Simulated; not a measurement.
# MoP, PBE: a self-consistent calculation at fixed positions

Program: an electronic-structure code (development build), plane waves with its own PAW datasets. The cell is a known structure type with other elements put in, at an estimated volume. It was generated, and needn't be a real material.

## Input

Lengths are in Å, energies in eV and positions fractional. Keys for the starting density, mixing and convergence are left out.

```yaml
crystal:
  lattice:
    - [0.0, 3.474485, 0.0]
    - [3.474485, 0.0, 0.0]
    - [1.737242, 1.737242, -2.70404]
  atoms:
    - { symbol: Mo, position: [0.0, 0.0, 0.0] }
    - { symbol: P, position: [0.428, 0.428, 0.144] }
kpoints:
  mp_grid: { grid: [6, 6, 7], shift: [0.0, 0.0, 0.0] }
magnetization:
  spin_polarized: false
scf:
  occupations: { method: methfessel_paxton, width: 0.0134 }
  lower_state_search: "off"
hamiltonian:
  pseudopotentials: { kind: paw }
  xc: pbe
basis:
  ecutwfc: 420
```

## Result

- Free energy: -5711.6449 eV per cell, -2855.8224 eV per atom (its zero depends on the PAW datasets)
- Energy extrapolated to zero smearing: -5711.6449 eV per cell
- Valence electrons: 19
- k-points at the start of the run: 76
- Spin: not polarised

Electrons near each atom are the smooth valence density's integral over a sphere (radii in Å: Mo 1.40, P 1.39). The spheres may overlap, only waves up to 11 Å⁻¹ are summed, and the values aren't ionic charges.

| Atom | Electrons |
|---|---|
| Mo 1 | 12.77 |
| P 2 | 5.05 |

Long-wave Fourier components of the smooth valence density, as its integral over the cell times exp(-iG·r), in electrons:

| h k l | d, Å | Re | Im |
|---|---|---|---|
| 0 1 0 | 2.923 | 6.00 | -0.81 |
| 0 1 1 | 2.923 | 5.99 | 0.81 |
| 1 0 0 | 2.923 | 6.00 | -0.81 |
| 1 0 1 | 2.923 | 5.99 | 0.81 |
| 0 0 1 | 2.704 | 7.65 | -1.05 |
| 1 1 1 | 2.457 | 7.03 | 0.00 |
| 1 -1 0 | 2.457 | 7.03 | 0.00 |
| 1 1 0 | 1.818 | 3.64 | 0.08 |
| 1 1 2 | 1.818 | 3.63 | -0.09 |
| 1 -1 1 | 1.818 | 3.63 | -0.08 |
| 1 -1 -1 | 1.818 | 3.63 | 0.08 |
| 0 2 1 | 1.737 | 3.27 | 0.00 |
| 2 0 1 | 1.737 | 3.27 | 0.00 |
| 0 1 2 | 1.600 | 2.67 | -0.20 |

This state isn't known to be the ground state.
